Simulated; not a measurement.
# Au2Se7Cu2S, r2SCAN: a self-consistent calculation at fixed positions

Program: an electronic-structure code (development build), plane waves with its own PAW datasets. The cell is a crystal's, with a point defect. It was generated, and needn't be a real material.

## Input

Lengths are in Å, energies in eV and positions fractional. Keys for the starting density, mixing and convergence are left out.

```yaml
crystal:
  lattice:
    - [4.479332, -0.122742, -0.184474]
    - [-0.211686, 7.643608, 0.062192]
    - [-0.833438, 0.080896, 8.247277]
  atoms:
    - { symbol: Au, position: [0.491714, 0.997816, 0.010834] }
    - { symbol: Au, position: [0.492773, 0.507648, 0.010245] }
    - { symbol: Se, position: [0.06981, 0.241389, 0.644121] }
    - { symbol: Se, position: [0.932043, 0.734884, 0.367362] }
    - { symbol: Se, position: [0.413055, 0.000687, 0.704244] }
    - { symbol: Se, position: [0.622705, 0.498972, 0.316087] }
    - { symbol: Se, position: [0.589179, 0.988215, 0.318339] }
    - { symbol: Se, position: [0.379191, 0.506465, 0.697706] }
    - { symbol: Cu, position: [0.947964, 0.247879, 0.346207] }
    - { symbol: Cu, position: [0.99509, 0.742975, 0.653057] }
    - { symbol: Se, position: [0.153767, 0.265046, 0.075267] }
    - { symbol: S, position: [0.838519, 0.753122, 0.924355] }
kpoints:
  mp_grid: { grid: [4, 3, 3], shift: [0.5, 0.5, 0.0] }
magnetization:
  spin_polarized: false
scf:
  occupations: { method: cold, width: 0.1059 }
  lower_state_search: "off"
hamiltonian:
  pseudopotentials: { kind: paw }
  xc: r2scan
basis:
  ecutwfc: 500
```

## Result

- Free energy: -78842.4450 eV per cell, -6570.2038 eV per atom (its zero depends on the PAW datasets)
- Energy extrapolated to zero smearing: -78842.4450 eV per cell
- Valence electrons: 194
- k-points at the start of the run: 18
- Spin: not polarised

Electrons near each atom are the smooth valence density's integral over a sphere (radii in Å: Au 1.40, Se 1.40, Cu 1.40, S 1.32). The spheres may overlap, only waves up to 11 Å⁻¹ are summed, and the values aren't ionic charges.

| Atom | Electrons |
|---|---|
| Au 1 | 17.75 |
| Au 2 | 17.90 |
| Se 3 | 14.99 |
| Se 4 | 15.13 |
| Se 5 | 14.93 |
| Se 6 | 15.18 |
| Se 7 | 14.96 |
| Se 8 | 14.99 |
| Cu 9 | 18.47 |
| Cu 10 | 18.44 |
| Se 11 | 14.98 |
| S 12 | 5.17 |

Long-wave Fourier components of the smooth valence density, as its integral over the cell times exp(-iG·r), in electrons:

| h k l | d, Å | Re | Im |
|---|---|---|---|
| 0 0 1 | 8.206 | -8.09 | -4.84 |
| 0 1 0 | 7.634 | -2.44 | -7.03 |
| 0 1 1 | 5.626 | -15.2 | -7.01 |
| 0 1 -1 | 5.554 | 15.3 | -10.2 |
| 1 0 0 | 4.433 | -5.34 | -2.84 |
| 1 0 -1 | 4.152 | -73.9 | -12.7 |
| 0 0 2 | 4.103 | -15.0 | -6.45 |
| 1 -1 0 | 3.925 | 14.2 | 6.43 |
| 0 2 0 | 3.817 | 4.92 | -3.10 |
| 1 1 0 | 3.749 | -23.2 | -5.87 |
| 1 -1 -1 | 3.737 | -1.06 | 5.56 |
| 1 0 1 | 3.689 | -4.29 | -13.0 |
| 0 1 2 | 3.634 | -7.61 | -2.30 |
| 0 1 -2 | 3.595 | 5.89 | -4.22 |

This state isn't known to be the ground state.
